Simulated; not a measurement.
# Pd, PBE: a self-consistent calculation at fixed positions

Program: an electronic-structure code (development build), plane waves with its own PAW datasets. The system is an isolated atom, molecule or cluster in a periodic box.

## Input

Lengths are in Å, energies in eV and positions fractional. Keys for the starting density, mixing and convergence are left out.

```yaml
crystal:
  lattice:
    - [8.140406, 0.0, 0.0]
    - [0.0, 8.732666, 0.0]
    - [0.0, 0.0, 8.035276]
  atoms:
    - { symbol: Pd, position: [0.881085, 0.275868, 0.828512] }
kpoints:
  mp_grid: { grid: [1, 1, 1], shift: [0.0, 0.0, 0.0] }
magnetization:
  spin_polarized: false
scf:
  occupations: { method: fermi_dirac }
  lower_state_search: "off"
hamiltonian:
  pseudopotentials: { kind: paw }
  xc: pbe
basis:
  ecutwfc: 420
```

## Result

- Free energy: -6969.1632 eV per cell, -6969.1632 eV per atom (its zero depends on the PAW datasets)
- Energy extrapolated to zero smearing: -6969.1224 eV per cell
- Valence electrons: 18
- k-points at the start of the run: 1
- Spin: not polarised

Electrons near each atom are the smooth valence density's integral over a sphere (radii in Å: Pd 1.40). The spheres may overlap, only waves up to 11 Å⁻¹ are summed, and the values aren't ionic charges.

| Atom | Electrons |
|---|---|
| Pd 1 | 16.97 |

Long-wave Fourier components of the smooth valence density, as its integral over the cell times exp(-iG·r), in electrons:

| h k l | d, Å | Re | Im |
|---|---|---|---|
| 0 1 0 | 8.733 | -2.75 | -16.8 |
| 1 0 0 | 8.140 | 12.4 | 11.5 |
| 0 0 1 | 8.035 | 7.98 | 14.8 |
| 1 1 0 | 5.955 | 8.84 | -13.3 |
| 1 -1 0 | 5.955 | -12.6 | 9.83 |
| 0 1 1 | 5.913 | 12.7 | -9.75 |
| 0 1 -1 | 5.913 | -15.1 | -5.19 |
| 1 0 1 | 5.719 | -3.98 | 15.4 |
| 1 0 -1 | 5.719 | 15.0 | -5.14 |
| 1 1 1 | 4.784 | 15.0 | 1.37 |
| 1 1 -1 | 4.784 | -7.13 | -13.3 |
| 1 -1 1 | 4.784 | -13.8 | -6.10 |
| 1 -1 -1 | 4.784 | 2.52 | 14.9 |
| 0 2 0 | 4.366 | -13.8 | 4.66 |

This state isn't known to be the ground state.
